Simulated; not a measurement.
# H6Er2Ir6, a composed functional: a self-consistent calculation at fixed positions

Program: an electronic-structure code (development build), plane waves with its own PAW datasets. The cell is a known structure type with other elements put in, at an estimated volume. It was generated, and needn't be a real material.

## Input

Lengths are in Å, energies in eV and positions fractional. Keys for the starting density, mixing and convergence are left out.

```yaml
crystal:
  lattice:
    - [6.76848028, 0.0, 0.0]
    - [-3.38424064, 5.86168013, 0.0]
    - [0.0, 0.0, 3.82387207]
  atoms:
    - { symbol: H, position: [0.23, 0.14, 0.25] }
    - { symbol: H, position: [0.09, 0.23, 0.75] }
    - { symbol: H, position: [0.86, 0.09, 0.25] }
    - { symbol: H, position: [0.77, 0.86, 0.75] }
    - { symbol: H, position: [0.91, 0.77, 0.25] }
    - { symbol: H, position: [0.14, 0.91, 0.75] }
    - { symbol: Er, position: [0.33333, 0.66667, 0.25] }
    - { symbol: Er, position: [0.66666, 0.33333, 0.75] }
    - { symbol: Ir, position: [0.3945, 0.3101, 0.25] }
    - { symbol: Ir, position: [0.0844, 0.3945, 0.75] }
    - { symbol: Ir, position: [0.6899, 0.0844, 0.25] }
    - { symbol: Ir, position: [0.6055, 0.6899, 0.75] }
    - { symbol: Ir, position: [0.9156, 0.6055, 0.25] }
    - { symbol: Ir, position: [0.3101, 0.9156, 0.75] }
kpoints:
  mp_grid: { grid: [3, 3, 5], shift: [0.0, 0.0, 0.0] }
magnetization:
  spin_polarized: false
scf:
  occupations: { method: fermi_dirac }
  lower_state_search: "off"
hamiltonian:
  pseudopotentials: { kind: paw }
  xc: { exchange: b88, correlation: vwn5 }
basis:
  ecutwfc: 420
```

## Result

- Free energy: -96857.2556 eV per cell, -6918.3754 eV per atom (its zero depends on the PAW datasets)
- Energy extrapolated to zero smearing: -96856.7401 eV per cell
- Valence electrons: 152
- k-points at the start of the run: 9
- Spin: not polarised

Electrons near each atom are the smooth valence density's integral over a sphere (radii in Å: H 0.66, Er 1.40, Ir 1.40). The spheres may overlap, only waves up to 11 Å⁻¹ are summed, and the values aren't ionic charges.

| Atom | Electrons |
|---|---|
| H 1 | 1.54 |
| H 2 | 1.54 |
| H 3 | 1.54 |
| H 4 | 1.54 |
| H 5 | 1.54 |
| H 6 | 1.54 |
| Er 7 | 20.97 |
| Er 8 | 20.97 |
| Ir 9 | 16.66 |
| Ir 10 | 16.66 |
| Ir 11 | 16.66 |
| Ir 12 | 16.66 |
| Ir 13 | 16.66 |
| Ir 14 | 16.66 |

Long-wave Fourier components of the smooth valence density, as its integral over the cell times exp(-iG·r), in electrons:

| h k l | d, Å | Re | Im |
|---|---|---|---|
| 0 1 0 | 5.862 | -25.0 | 0.00 |
| 1 0 0 | 5.862 | -25.0 | 0.00 |
| 1 -1 0 | 5.862 | -25.0 | 0.00 |
| 1 1 0 | 3.384 | 6.25 | 0.00 |
| 1 -2 0 | 3.384 | 6.25 | 0.00 |
| 2 -1 0 | 3.384 | 6.25 | 0.00 |
| 0 1 1 | 3.203 | 8.48 | 0.00 |
| 0 1 -1 | 3.203 | -8.48 | 0.00 |
| 1 0 1 | 3.203 | -8.48 | 0.00 |
| 1 0 -1 | 3.203 | 8.48 | 0.00 |
| 1 -1 1 | 3.203 | 8.48 | 0.00 |
| 1 -1 -1 | 3.203 | -8.48 | 0.00 |
| 0 2 0 | 2.931 | -15.5 | 0.00 |
| 2 0 0 | 2.931 | -15.5 | 0.00 |

This state isn't known to be the ground state.
